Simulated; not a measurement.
# Ge2Co2Bi2, r2SCAN: a self-consistent calculation at fixed positions

Program: an electronic-structure code (development build), plane waves with its own PAW datasets. The cell is a known structure type with other elements put in, then strained and with its atoms displaced. It was generated, and needn't be a real material.

## Input

Lengths are in Å, energies in eV and positions fractional. Keys for the starting density, mixing and convergence are left out.

```yaml
crystal:
  lattice:
    - [4.707193, -0.014096, -0.000372]
    - [-2.365804, 4.097131, -0.011877]
    - [-0.000468, -0.017514, 5.921205]
  atoms:
    - { symbol: Ge, position: [0.324505, 0.670958, 0.748705] }
    - { symbol: Ge, position: [0.672883, 0.328148, 0.239864] }
    - { symbol: Co, position: [0.323207, 0.63179, 0.266252] }
    - { symbol: Co, position: [0.662585, 0.329461, 0.760644] }
    - { symbol: Bi, position: [0.988499, 0.988093, 0.013547] }
    - { symbol: Bi, position: [0.980039, 0.988613, 0.514612] }
kpoints:
  mp_grid: { grid: [5, 5, 3], shift: [0.0, 0.5, 0.5] }
magnetization:
  spin_polarized: false
scf:
  occupations: { method: fermi_dirac }
  lower_state_search: "off"
hamiltonian:
  pseudopotentials: { kind: paw }
  xc: r2scan
basis:
  ecutwfc: 500
```

## Result

- Free energy: -43686.0735 eV per cell, -7281.0123 eV per atom (its zero depends on the PAW datasets)
- Energy extrapolated to zero smearing: -43685.9985 eV per cell
- Valence electrons: 92
- k-points at the start of the run: 38
- Spin: not polarised

Electrons near each atom are the smooth valence density's integral over a sphere (radii in Å: Ge 1.40, Co 1.39, Bi 1.40). The spheres may overlap, only waves up to 11 Å⁻¹ are summed, and the values aren't ionic charges.

| Atom | Electrons |
|---|---|
| Ge 1 | 12.83 |
| Ge 2 | 12.83 |
| Co 3 | 16.35 |
| Co 4 | 16.36 |
| Bi 5 | 12.85 |
| Bi 6 | 12.86 |

Long-wave Fourier components of the smooth valence density, as its integral over the cell times exp(-iG·r), in electrons:

| h k l | d, Å | Re | Im |
|---|---|---|---|
| 0 0 1 | 5.921 | 0.15 | 0.15 |
| 1 -1 0 | 4.090 | -4.44 | 1.41 |
| 0 1 0 | 4.090 | -6.68 | -0.56 |
| 1 0 0 | 4.069 | -3.70 | 1.31 |
| 0 1 -1 | 3.374 | -3.15 | -5.05 |
| 1 -1 1 | 3.370 | 6.68 | -5.09 |
| 1 -1 -1 | 3.361 | -7.21 | -1.24 |
| 1 0 -1 | 3.359 | 4.97 | 3.05 |
| 0 1 1 | 3.356 | 3.60 | 0.19 |
| 1 0 1 | 3.349 | -5.13 | 1.32 |
| 0 0 2 | 2.961 | -28.6 | 0.16 |
| 0 1 -2 | 2.405 | 33.2 | 6.25 |
| 1 -1 2 | 2.401 | 29.0 | -3.30 |
| 1 0 -2 | 2.398 | 28.0 | 4.93 |

This state isn't known to be the ground state.
